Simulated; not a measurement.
# NdP, PBE: a self-consistent calculation at fixed positions

Program: an electronic-structure code (development build), plane waves with its own PAW datasets. The cell is a known structure type with other elements put in, at an estimated volume. It was generated, and needn't be a real material.

## Input

Lengths are in Å, energies in eV and positions fractional. Keys for the starting density, mixing and convergence are left out.

```yaml
crystal:
  lattice:
    - [0.0, 2.93615, 2.93615]
    - [2.93615, 0.0, 2.93615]
    - [2.93615, 2.93615, 0.0]
  atoms:
    - { symbol: Nd, position: [0.0, 0.0, 0.0] }
    - { symbol: P, position: [0.5, 0.5, 0.5] }
kpoints:
  mp_grid: { grid: [5, 5, 5], shift: [0.0, 0.0, 0.0] }
magnetization:
  spin_polarized: false
scf:
  occupations: { method: cold, width: 0.0304 }
  lower_state_search: "off"
hamiltonian:
  pseudopotentials: { kind: paw }
  xc: pbe
basis:
  ecutwfc: 420
```

## Result

- Free energy: -8087.7407 eV per cell, -4043.8704 eV per atom (its zero depends on the PAW datasets)
- Energy extrapolated to zero smearing: -8087.7395 eV per cell
- Valence electrons: 19
- k-points at the start of the run: 10
- Spin: not polarised

Electrons near each atom are the smooth valence density's integral over a sphere (radii in Å: Nd 1.40, P 1.39). The spheres may overlap, only waves up to 11 Å⁻¹ are summed, and the values aren't ionic charges.

| Atom | Electrons |
|---|---|
| Nd 1 | 11.48 |
| P 2 | 4.52 |

Long-wave Fourier components of the smooth valence density, as its integral over the cell times exp(-iG·r), in electrons:

| h k l | d, Å | Re | Im |
|---|---|---|---|
| 0 0 1 | 3.390 | 5.17 | 0.00 |
| 0 1 0 | 3.390 | 5.17 | 0.00 |
| 1 0 0 | 3.390 | 5.17 | 0.00 |
| 1 1 1 | 3.390 | 5.17 | 0.00 |
| 0 1 1 | 2.936 | 8.03 | 0.00 |
| 1 0 1 | 2.936 | 8.03 | 0.00 |
| 1 1 0 | 2.936 | 8.03 | 0.00 |
| 1 2 1 | 2.076 | 3.86 | 0.00 |
| 2 1 1 | 2.076 | 3.86 | 0.00 |
| 0 1 -1 | 2.076 | 3.86 | 0.00 |
| 1 0 -1 | 2.076 | 3.86 | 0.00 |
| 1 1 2 | 2.076 | 3.86 | 0.00 |
| 1 -1 0 | 2.076 | 3.86 | 0.00 |
| 0 1 2 | 1.771 | 2.22 | 0.00 |

A later search on this cell and these settings reached a state 1.0 meV per atom lower, so the state above isn't the ground state.
